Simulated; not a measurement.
# S2AlF5, PBE0: a self-consistent calculation at fixed positions

Program: an electronic-structure code (development build), plane waves with its own PAW datasets. The cell is a known structure type with other elements put in, then strained and with its atoms displaced. It was generated, and needn't be a real material.

## Input

Lengths are in Å, energies in eV and positions fractional. Keys for the starting density, mixing and convergence are left out.

```yaml
crystal:
  lattice:
    - [5.48038, 0.045205, -0.004445]
    - [0.045205, 5.468452, 0.037759]
    - [-0.002757, 0.023415, 3.417516]
  atoms:
    - { symbol: S, position: [0.002969, 0.521974, 0.503732] }
    - { symbol: S, position: [0.488811, 0.004875, 0.506468] }
    - { symbol: Al, position: [0.007516, 0.001116, 0.984354] }
    - { symbol: F, position: [0.022285, 0.003217, 0.4896] }
    - { symbol: F, position: [0.198388, 0.233326, 0.986865] }
    - { symbol: F, position: [0.78097, 0.229816, 0.990947] }
    - { symbol: F, position: [0.776895, 0.779633, 0.95161] }
    - { symbol: F, position: [0.212955, 0.747129, 0.991312] }
kpoints:
  mp_grid: { grid: [2, 2, 4], shift: [0, 0, 0] }
magnetization:
  spin_polarized: false
scf:
  occupations: { method: fermi_dirac }
hamiltonian:
  pseudopotentials: { kind: paw }
  xc: pbe0
basis:
  ecutwfc: 420
```

## Result

The hybrid ran on the mesh above. Its free energy and density were then corrected to a 4×4×5 mesh, by adding the change that a PBE run showed between the two meshes.

- Free energy: -6377.3637 eV per cell, -797.1705 eV per atom (its zero depends on the PAW datasets)
- Valence electrons: 50
- k-points at the start of the run: 12
- Spin: not polarised

Electrons near each atom are the smooth valence density's integral over a sphere (radii in Å: S 1.32, Al 1.40, F 0.96). The spheres may overlap, only waves up to 11 Å⁻¹ are summed, and the values aren't ionic charges.

| Atom | Electrons |
|---|---|
| S 1 | 4.57 |
| S 2 | 4.62 |
| Al 3 | 6.42 |
| F 4 | 6.92 |
| F 5 | 6.79 |
| F 6 | 6.75 |
| F 7 | 6.72 |
| F 8 | 6.72 |

Long-wave Fourier components of the smooth valence density, as its integral over the cell times exp(-iG·r), in electrons:

| h k l | d, Å | Re | Im |
|---|---|---|---|
| 1 0 0 | 5.480 | 13.8 | -1.05 |
| 0 1 0 | 5.468 | 10.7 | 0.24 |
| 1 1 0 | 3.903 | 1.04 | 0.02 |
| 1 -1 0 | 3.839 | 0.67 | 0.58 |
| 0 0 1 | 3.417 | 11.8 | 2.72 |
| 0 1 1 | 2.916 | -3.79 | -0.35 |
| 1 0 -1 | 2.902 | 1.02 | 0.79 |
| 1 0 1 | 2.897 | -1.07 | 1.18 |
| 0 1 -1 | 2.880 | -1.78 | -0.59 |
| 2 0 0 | 2.740 | -9.32 | -3.00 |
| 0 2 0 | 2.734 | -10.9 | -1.59 |
| 1 1 1 | 2.582 | -0.83 | -0.58 |
| 1 -1 -1 | 2.566 | -1.01 | 1.71 |
| 1 1 -1 | 2.560 | 0.14 | 2.63 |

This state isn't known to be the ground state.
